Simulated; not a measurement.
# Ga2OsSc6, a composed functional: a self-consistent calculation at fixed positions

Program: an electronic-structure code (development build), plane waves with its own PAW datasets. The cell is a known structure type with other elements put in, at an estimated volume. It was generated, and needn't be a real material.

## Input

Lengths are in Å, energies in eV and positions fractional. Keys for the starting density, mixing and convergence are left out.

```yaml
crystal:
  lattice:
    - [7.23333488, 0.0, 0.0]
    - [-3.61666794, 6.26425549, 0.0]
    - [0.0, 0.0, 3.66456133]
  atoms:
    - { symbol: Ga, position: [0.3333, 0.6667, 0.0] }
    - { symbol: Ga, position: [0.6667, 0.3333, 0.0] }
    - { symbol: Os, position: [0.0, 0.0, 0.5] }
    - { symbol: Sc, position: [0.6126, 0.0, 0.5] }
    - { symbol: Sc, position: [0.3874, 0.3874, 0.5] }
    - { symbol: Sc, position: [0.0, 0.6126, 0.5] }
    - { symbol: Sc, position: [0.2386, 0.0, 0.0] }
    - { symbol: Sc, position: [0.7614, 0.7614, 0.0] }
    - { symbol: Sc, position: [0.0, 0.2386, 0.0] }
kpoints:
  mp_grid: { grid: [3, 3, 5], shift: [0.0, 0.0, 0.0] }
magnetization:
  spin_polarized: false
scf:
  occupations: { method: tetrahedron }
  lower_state_search: "off"
hamiltonian:
  pseudopotentials: { kind: paw }
  xc:
    exchange: { pbe: { weight: 1.0, kappa: 0.491, mu: 0.2009 } }
    correlation: pbe
basis:
  ecutwfc: 420
```

## Result

- Free energy: -31642.9148 eV per cell, -3515.8794 eV per atom (its zero depends on the PAW datasets)
- Valence electrons: 108
- k-points at the start of the run: 12
- Spin: not polarised

Electrons near each atom are the smooth valence density's integral over a sphere (radii in Å: Ga 1.40, Os 1.40, Sc 1.40). The spheres may overlap, only waves up to 11 Å⁻¹ are summed, and the values aren't ionic charges.

| Atom | Electrons |
|---|---|
| Ga 1 | 12.27 |
| Ga 2 | 12.27 |
| Os 3 | 15.34 |
| Sc 4 | 9.60 |
| Sc 5 | 9.60 |
| Sc 6 | 9.60 |
| Sc 7 | 9.96 |
| Sc 8 | 9.96 |
| Sc 9 | 9.96 |

Long-wave Fourier components of the smooth valence density, as its integral over the cell times exp(-iG·r), in electrons:

| h k l | d, Å | Re | Im |
|---|---|---|---|
| 0 1 0 | 6.264 | 8.07 | 0.00 |
| 1 0 0 | 6.264 | 8.07 | 0.00 |
| 1 -1 0 | 6.264 | 8.06 | 0.00 |
| 0 0 1 | 3.665 | 9.42 | 0.00 |
| 1 1 0 | 3.617 | 14.7 | 3.18 |
| 2 -1 0 | 3.617 | 14.7 | -3.18 |
| 1 -2 0 | 3.617 | 14.7 | 3.18 |
| 0 1 1 | 3.163 | -8.04 | 0.00 |
| 0 1 -1 | 3.163 | -8.04 | 0.00 |
| 1 0 1 | 3.163 | -8.04 | 0.00 |
| 1 0 -1 | 3.163 | -8.04 | 0.00 |
| 1 -1 1 | 3.163 | -8.05 | 0.00 |
| 1 -1 -1 | 3.163 | -8.05 | 0.00 |
| 0 2 0 | 3.132 | 2.32 | 0.00 |

This state isn't known to be the ground state.
